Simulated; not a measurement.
# Ba2Gd2Cr2Se6, r2SCAN: a self-consistent calculation at fixed positions

Program: an electronic-structure code (development build), plane waves with its own PAW datasets. The cell is a known structure type with other elements put in, at an estimated volume. It was generated, and needn't be a real material.

## Input

Lengths are in Å, energies in eV and positions fractional. Keys for the starting density, mixing and convergence are left out.

```yaml
crystal:
  lattice:
    - [4.233872, 0.0, 0.0]
    - [2.116936, -7.02972, 0.0]
    - [0.0, 0.0, -10.79663]
  atoms:
    - { symbol: Ba, position: [0.74636, 0.50728, 0.75] }
    - { symbol: Ba, position: [0.25364, 0.49272, 0.25] }
    - { symbol: Gd, position: [0.0, 0.0, 0.0] }
    - { symbol: Gd, position: [0.0, 0.0, 0.5] }
    - { symbol: Cr, position: [0.46756, 0.06488, 0.75] }
    - { symbol: Cr, position: [0.53244, 0.93512, 0.25] }
    - { symbol: Se, position: [0.36362, 0.27276, 0.93771] }
    - { symbol: Se, position: [0.63638, 0.72724, 0.43771] }
    - { symbol: Se, position: [0.63638, 0.72724, 0.06229] }
    - { symbol: Se, position: [0.36362, 0.27276, 0.56229] }
    - { symbol: Se, position: [0.06933, 0.86134, 0.75] }
    - { symbol: Se, position: [0.93067, 0.13866, 0.25] }
kpoints:
  mp_grid: { grid: [5, 3, 2], shift: [0.5, 0.5, 0.0] }
magnetization:
  spin_polarized: false
scf:
  occupations: { method: gaussian, width: 0.0133 }
  lower_state_search: standard
hamiltonian:
  pseudopotentials: { kind: paw }
  xc: r2scan
basis:
  ecutwfc: 500
```

## Result

- Free energy: -70256.4162 eV per cell, -5854.7014 eV per atom (its zero depends on the PAW datasets)
- Energy extrapolated to zero smearing: -70256.4158 eV per cell
- Valence electrons: 180
- k-points at the start of the run: 16
- Spin: not polarised

Electrons near each atom are the smooth valence density's integral over a sphere (radii in Å: Ba 1.40, Gd 1.40, Cr 1.40, Se 1.40). The spheres may overlap, only waves up to 11 Å⁻¹ are summed, and the values aren't ionic charges.

| Atom | Electrons |
|---|---|
| Ba 1 | 7.33 |
| Ba 2 | 7.33 |
| Gd 3 | 15.83 |
| Gd 4 | 15.83 |
| Cr 5 | 13.21 |
| Cr 6 | 13.21 |
| Se 7 | 15.13 |
| Se 8 | 15.13 |
| Se 9 | 15.13 |
| Se 10 | 15.13 |
| Se 11 | 15.21 |
| Se 12 | 15.21 |

Long-wave Fourier components of the smooth valence density, as its integral over the cell times exp(-iG·r), in electrons:

| h k l | d, Å | Re | Im |
|---|---|---|---|
| 0 1 0 | 7.030 | 50.3 | 0.00 |
| 0 1 1 | 5.891 | 8.92 | 0.00 |
| 0 1 -1 | 5.891 | -8.92 | 0.00 |
| 0 0 2 | 5.398 | 3.66 | 0.00 |
| 0 1 2 | 4.282 | -5.08 | 0.00 |
| 0 1 -2 | 4.282 | -5.08 | 0.00 |
| 1 0 0 | 4.054 | -6.32 | 0.00 |
| 1 1 0 | 4.054 | -6.32 | 0.00 |
| 1 0 1 | 3.795 | 19.6 | 0.00 |
| 1 0 -1 | 3.795 | -19.6 | 0.00 |
| 1 1 1 | 3.795 | -19.6 | 0.00 |
| 1 1 -1 | 3.795 | 19.6 | 0.00 |
| 0 2 0 | 3.515 | -3.65 | 0.00 |
| 0 2 1 | 3.342 | -12.9 | 0.00 |

This state isn't known to be the ground state.
